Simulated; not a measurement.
# Li3S3I3, r2SCAN: a self-consistent calculation at fixed positions

Program: an electronic-structure code (development build), plane waves with its own PAW datasets. The cell is a known structure type with other elements put in, at an estimated volume. It was generated, and needn't be a real material.

## Input

Lengths are in Å, energies in eV and positions fractional. Keys for the starting density, mixing and convergence are left out.

```yaml
crystal:
  lattice:
    - [4.976004, 8.618687, 0.0]
    - [-4.976004, 8.618687, 0.0]
    - [0.0, 0.0, 3.873469]
  atoms:
    - { symbol: Li, position: [0.814, 0.365, 0.5] }
    - { symbol: Li, position: [0.365, 0.821, 0.5] }
    - { symbol: Li, position: [0.821, 0.814, 0.5] }
    - { symbol: S, position: [0.184, 0.184, 0.5] }
    - { symbol: S, position: [0.184, 0.632, 0.5] }
    - { symbol: S, position: [0.632, 0.184, 0.5] }
    - { symbol: I, position: [0.517, 0.981, 0.0] }
    - { symbol: I, position: [0.981, 0.502, 0.0] }
    - { symbol: I, position: [0.502, 0.517, 0.0] }
kpoints:
  mp_grid: { grid: [2, 2, 5], shift: [0.0, 0.0, 0.5] }
magnetization:
  spin_polarized: false
scf:
  occupations: { method: fermi_dirac }
  lower_state_search: "off"
hamiltonian:
  pseudopotentials: { kind: paw }
  xc: r2scan
basis:
  ecutwfc: 500
```

## Result

- Free energy: -25915.0449 eV per cell, -2879.4494 eV per atom (its zero depends on the PAW datasets)
- Energy extrapolated to zero smearing: -25914.8327 eV per cell
- Valence electrons: 78
- k-points at the start of the run: 6
- Spin: not polarised

Electrons near each atom are the smooth valence density's integral over a sphere (radii in Å: Li 1.40, S 1.32, I 1.40). The spheres may overlap, only waves up to 11 Å⁻¹ are summed, and the values aren't ionic charges.

| Atom | Electrons |
|---|---|
| Li 1 | 2.21 |
| Li 2 | 2.21 |
| Li 3 | 2.21 |
| S 4 | 4.85 |
| S 5 | 4.85 |
| S 6 | 4.85 |
| I 7 | 14.95 |
| I 8 | 14.95 |
| I 9 | 14.95 |

Long-wave Fourier components of the smooth valence density, as its integral over the cell times exp(-iG·r), in electrons:

| h k l | d, Å | Re | Im |
|---|---|---|---|
| 0 1 0 | 8.619 | -14.7 | 0.51 |
| 1 0 0 | 8.619 | -14.7 | 0.51 |
| 1 1 0 | 8.619 | -14.7 | -0.51 |
| 1 2 0 | 4.976 | -19.1 | 2.39 |
| 1 -1 0 | 4.976 | -19.1 | 2.39 |
| 2 1 0 | 4.976 | -19.1 | -2.39 |
| 0 2 0 | 4.309 | 29.2 | -4.86 |
| 2 0 0 | 4.309 | 29.2 | -4.86 |
| 2 2 0 | 4.309 | 29.2 | 4.86 |
| 0 0 1 | 3.873 | 19.5 | 0.00 |
| 0 1 1 | 3.533 | -12.2 | 4.40 |
| 0 1 -1 | 3.533 | -12.2 | 4.40 |
| 1 0 1 | 3.533 | -12.2 | 4.40 |
| 1 0 -1 | 3.533 | -12.2 | 4.40 |

This state isn't known to be the ground state.
